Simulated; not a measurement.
# BrCO4Cd2, r2SCAN: a self-consistent calculation at fixed positions

Program: an electronic-structure code (development build), plane waves with its own PAW datasets. The cell is a known structure type with other elements put in, then strained and with its atoms displaced. It was generated, and needn't be a real material.

## Input

Lengths are in Å, energies in eV and positions fractional. Keys for the starting density, mixing and convergence are left out.

```yaml
crystal:
  lattice:
    - [3.577217, 0.020657, -0.012811]
    - [0.020657, 3.586408, -0.01228]
    - [-0.030286, -0.02903, 8.287847]
  atoms:
    - { symbol: Br, position: [0.977658, 0.968238, 0.493693] }
    - { symbol: C, position: [0.985309, 0.993413, 0.999461] }
    - { symbol: O, position: [0.515772, 0.992532, 0.848458] }
    - { symbol: O, position: [0.022877, 0.515175, 0.837744] }
    - { symbol: O, position: [0.503133, 0.006247, 0.146839] }
    - { symbol: O, position: [0.981775, 0.501648, 0.15631] }
    - { symbol: Cd, position: [0.496995, 0.495955, 0.726348] }
    - { symbol: Cd, position: [0.529696, 0.488624, 0.268247] }
kpoints:
  mp_grid: { grid: [5, 5, 2], shift: [0.5, 0.5, 0.5] }
magnetization:
  spin_polarized: false
scf:
  occupations: { method: cold, width: 0.0207 }
  lower_state_search: "off"
hamiltonian:
  pseudopotentials: { kind: paw }
  xc: r2scan
basis:
  ecutwfc: 500
```

## Result

- Free energy: -21838.0831 eV per cell, -2729.7604 eV per atom (its zero depends on the PAW datasets)
- Energy extrapolated to zero smearing: -21838.0833 eV per cell
- Valence electrons: 75
- k-points at the start of the run: 25
- Spin: not polarised

Electrons near each atom are the smooth valence density's integral over a sphere (radii in Å: Br 1.40, C 1.06, O 0.95, Cd 1.40). The spheres may overlap, only waves up to 11 Å⁻¹ are summed, and the values aren't ionic charges.

| Atom | Electrons |
|---|---|
| Br 1 | 6.14 |
| C 2 | 2.80 |
| O 3 | 5.50 |
| O 4 | 5.55 |
| O 5 | 5.51 |
| O 6 | 5.57 |
| Cd 7 | 19.17 |
| Cd 8 | 19.25 |

Long-wave Fourier components of the smooth valence density, as its integral over the cell times exp(-iG·r), in electrons:

| h k l | d, Å | Re | Im |
|---|---|---|---|
| 0 0 1 | 8.287 | 5.61 | -0.09 |
| 0 0 2 | 4.144 | -30.8 | -0.92 |
| 0 1 0 | 3.586 | -23.4 | -0.04 |
| 1 0 0 | 3.577 | -23.2 | 3.64 |
| 0 1 -1 | 3.300 | 4.37 | -0.07 |
| 1 0 -1 | 3.293 | -1.54 | -0.03 |
| 0 1 1 | 3.283 | 1.82 | -0.26 |
| 1 0 1 | 3.276 | 5.65 | -0.60 |
| 0 0 3 | 2.763 | -6.95 | -0.59 |
| 0 1 -2 | 2.721 | 29.7 | 0.39 |
| 1 0 -2 | 2.717 | 27.0 | -2.66 |
| 0 1 2 | 2.703 | 28.4 | 2.55 |
| 1 0 2 | 2.698 | 26.9 | -0.62 |
| 1 1 0 | 2.547 | 11.6 | 0.95 |

This state isn't known to be the ground state.
